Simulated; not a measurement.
# Ga4Se6, PBE: a self-consistent calculation at fixed positions

Program: an electronic-structure code (development build), plane waves with its own PAW datasets. The cell is a known structure type with other elements put in, at an estimated volume. It was generated, and needn't be a real material.

## Input

Lengths are in Å, energies in eV and positions fractional. Keys for the starting density, mixing and convergence are left out.

```yaml
crystal:
  lattice:
    - [0.0, 6.770649, 0.0]
    - [5.879718, -3.385324, 0.0]
    - [3.84738, 0.0, -6.360302]
  atoms:
    - { symbol: Ga, position: [0.44447, 0.08426, 0.87488] }
    - { symbol: Ga, position: [0.63979, 0.08426, 0.37488] }
    - { symbol: Ga, position: [0.13232, 0.40052, 0.88441] }
    - { symbol: Ga, position: [0.2682, 0.40052, 0.38441] }
    - { symbol: Se, position: [0.0811, 0.99, 0.0162] }
    - { symbol: Se, position: [0.9089, 0.99, 0.5162] }
    - { symbol: Se, position: [0.2453, 0.6756, 0.5001] }
    - { symbol: Se, position: [0.4303, 0.6756, 0.0001] }
    - { symbol: Se, position: [0.7581, 0.3482, 0.9916] }
    - { symbol: Se, position: [0.5901, 0.3482, 0.4916] }
kpoints:
  mp_grid: { grid: [3, 4, 3], shift: [0.5, 0.5, 0.5] }
magnetization:
  spin_polarized: false
scf:
  occupations: { method: cold, width: 0.019 }
  lower_state_search: "off"
hamiltonian:
  pseudopotentials: { kind: paw }
  xc: pbe
basis:
  ecutwfc: 420
```

## Result

- Free energy: -47952.2704 eV per cell, -4795.2270 eV per atom (its zero depends on the PAW datasets)
- Energy extrapolated to zero smearing: -47952.2704 eV per cell
- Valence electrons: 148
- k-points at the start of the run: 18
- Spin: not polarised

Electrons near each atom are the smooth valence density's integral over a sphere (radii in Å: Ga 1.40, Se 1.40). The spheres may overlap, only waves up to 11 Å⁻¹ are summed, and the values aren't ionic charges.

| Atom | Electrons |
|---|---|
| Ga 1 | 12.15 |
| Ga 2 | 12.15 |
| Ga 3 | 12.16 |
| Ga 4 | 12.16 |
| Se 5 | 15.04 |
| Se 6 | 15.04 |
| Se 7 | 15.07 |
| Se 8 | 15.07 |
| Se 9 | 15.08 |
| Se 10 | 15.08 |

Long-wave Fourier components of the smooth valence density, as its integral over the cell times exp(-iG·r), in electrons:

| h k l | d, Å | Re | Im |
|---|---|---|---|
| 1 0 0 | 5.617 | -10.7 | -12.5 |
| 1 -1 0 | 5.617 | -10.7 | 12.5 |
| 0 1 0 | 5.031 | 0.53 | -20.2 |
| 1 0 1 | 4.985 | 9.01 | -2.45 |
| 1 -1 -1 | 4.985 | -9.01 | -2.45 |
| 1 0 -1 | 3.712 | -0.93 | -9.42 |
| 1 -1 1 | 3.712 | 0.93 | -9.42 |
| 0 1 2 | 3.684 | 20.8 | -3.10 |
| 1 1 1 | 3.392 | -1.62 | -55.7 |
| 1 -2 -1 | 3.392 | 1.62 | -55.7 |
| 2 -1 0 | 3.385 | 51.0 | 0.00 |
| 1 0 2 | 3.191 | 10.9 | -14.4 |
| 1 -1 -2 | 3.191 | 10.9 | 14.4 |
| 0 0 2 | 3.180 | 69.4 | 35.0 |

This state isn't known to be the ground state.
